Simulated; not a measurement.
# Ge2Y2Au2, r2SCAN: a self-consistent calculation at fixed positions

Program: an electronic-structure code (development build), plane waves with its own PAW datasets. The cell is a known structure type with other elements put in, then strained and with its atoms displaced. It was generated, and needn't be a real material.

## Input

Lengths are in Å, energies in eV and positions fractional. Keys for the starting density, mixing and convergence are left out.

```yaml
crystal:
  lattice:
    - [2.229017, 3.829599, -0.014267]
    - [-2.235021, 3.833065, -0.020276]
    - [0.009557, -0.031719, 7.145132]
  atoms:
    - { symbol: Ge, position: [0.712263, 0.627389, 0.482] }
    - { symbol: Ge, position: [0.285526, 0.319623, 0.920161] }
    - { symbol: "Y", position: [0.026308, 0.979967, 0.292124] }
    - { symbol: "Y", position: [0.035015, 0.976229, 0.759423] }
    - { symbol: Au, position: [0.635707, 0.68097, 0.032912] }
    - { symbol: Au, position: [0.344611, 0.317733, 0.565307] }
kpoints:
  mp_grid: { grid: [5, 5, 3], shift: [0.0, 0.0, 0.5] }
magnetization:
  spin_polarized: false
scf:
  occupations: { method: fermi_dirac, width: 0.0257 }
  lower_state_search: "off"
hamiltonian:
  pseudopotentials: { kind: paw }
  xc: r2scan
basis:
  ecutwfc: 500
```

## Result

- Free energy: -42656.4815 eV per cell, -7109.4136 eV per atom (its zero depends on the PAW datasets)
- Energy extrapolated to zero smearing: -42656.4802 eV per cell
- Valence electrons: 88
- k-points at the start of the run: 38
- Spin: not polarised

Electrons near each atom are the smooth valence density's integral over a sphere (radii in Å: Ge 1.40, Y 1.40, Au 1.40). The spheres may overlap, only waves up to 11 Å⁻¹ are summed, and the values aren't ionic charges.

| Atom | Electrons |
|---|---|
| Ge 1 | 13.19 |
| Ge 2 | 13.27 |
| Y 3 | 8.80 |
| Y 4 | 9.09 |
| Au 5 | 17.96 |
| Au 6 | 18.19 |

Long-wave Fourier components of the smooth valence density, as the integral over the cell of the density times exp(-iG·r), in electrons:

| h k l | d, Å | Re | Im |
|---|---|---|---|
| 0 0 1 | 7.145 | -2.28 | 8.45 |
| 0 1 0 | 3.860 | -10.8 | -0.23 |
| 1 0 0 | 3.855 | -9.05 | -3.66 |
| 1 1 0 | 3.831 | -14.3 | -4.21 |
| 0 0 2 | 3.572 | 25.9 | 0.14 |
| 0 1 -1 | 3.406 | -10.7 | 8.64 |
| 1 0 -1 | 3.396 | -15.2 | 2.37 |
| 1 0 1 | 3.389 | 10.2 | -1.11 |
| 1 1 -1 | 3.389 | 8.88 | -2.68 |
| 0 1 1 | 3.386 | 14.0 | 4.49 |
| 1 1 1 | 3.364 | -12.4 | -12.0 |
| 0 1 -2 | 2.631 | -25.0 | 0.00 |
| 1 1 -2 | 2.624 | -23.9 | -7.84 |
| 1 0 -2 | 2.623 | -23.9 | -0.83 |

This state isn't known to be the ground state.
